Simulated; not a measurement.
# CoP, LDA: a self-consistent calculation at fixed positions

Program: an electronic-structure code (development build), plane waves with its own PAW datasets. The cell is a known structure type with other elements put in, then strained and with its atoms displaced. It was generated, and needn't be a real material.

## Input

Lengths are in Å, energies in eV and positions fractional. Keys for the starting density, mixing and convergence are left out.

```yaml
crystal:
  lattice:
    - [2.845006, -0.028647, 0.002305]
    - [-0.028647, 2.84445, -0.000994]
    - [0.002305, -0.000994, 2.88289]
  atoms:
    - { symbol: Co, position: [0.007765, 0.991895, 0.993336] }
    - { symbol: P, position: [0.51334, 0.520751, 0.492904] }
kpoints:
  mp_grid: { grid: [6, 6, 6], shift: [0.5, 0.5, 0.0] }
magnetization:
  spin_polarized: false
scf:
  occupations: { method: cold, width: 0.2066 }
  lower_state_search: "off"
hamiltonian:
  pseudopotentials: { kind: paw }
  xc: lda
basis:
  ecutwfc: 420
```

## Result

- Free energy: -5788.9960 eV per cell, -2894.4980 eV per atom (its zero depends on the PAW datasets)
- Energy extrapolated to zero smearing: -5789.0005 eV per cell
- Valence electrons: 22
- k-points at the start of the run: 108
- Spin: not polarised

Electrons near each atom are the smooth valence density's integral over a sphere (radii in Å: Co 1.39, P 1.39). The spheres may overlap, only waves up to 11 Å⁻¹ are summed, and the values aren't ionic charges.

| Atom | Electrons |
|---|---|
| Co 1 | 16.99 |
| P 2 | 4.74 |

Long-wave Fourier components of the smooth valence density, as its integral over the cell times exp(-iG·r), in electrons:

| h k l | d, Å | Re | Im |
|---|---|---|---|
| 0 0 1 | 2.883 | 10.8 | 0.45 |
| 1 0 0 | 2.845 | 10.7 | -0.47 |
| 0 1 0 | 2.844 | 10.8 | 0.85 |
| 1 -1 0 | 2.032 | 10.0 | -0.96 |
| 1 0 1 | 2.026 | 10.0 | -0.08 |
| 0 1 -1 | 2.025 | 10.0 | 0.04 |
| 0 1 1 | 2.024 | 9.96 | 0.87 |
| 1 0 -1 | 2.023 | 9.95 | -0.92 |
| 1 1 0 | 1.991 | 9.81 | -0.03 |
| 1 -1 1 | 1.662 | 8.01 | -0.45 |
| 1 -1 -1 | 1.659 | 7.94 | -1.12 |
| 1 1 1 | 1.639 | 7.92 | 0.33 |
| 1 1 -1 | 1.638 | 7.92 | -0.34 |
| 0 0 2 | 1.441 | 6.48 | 0.54 |

This state isn't known to be the ground state.
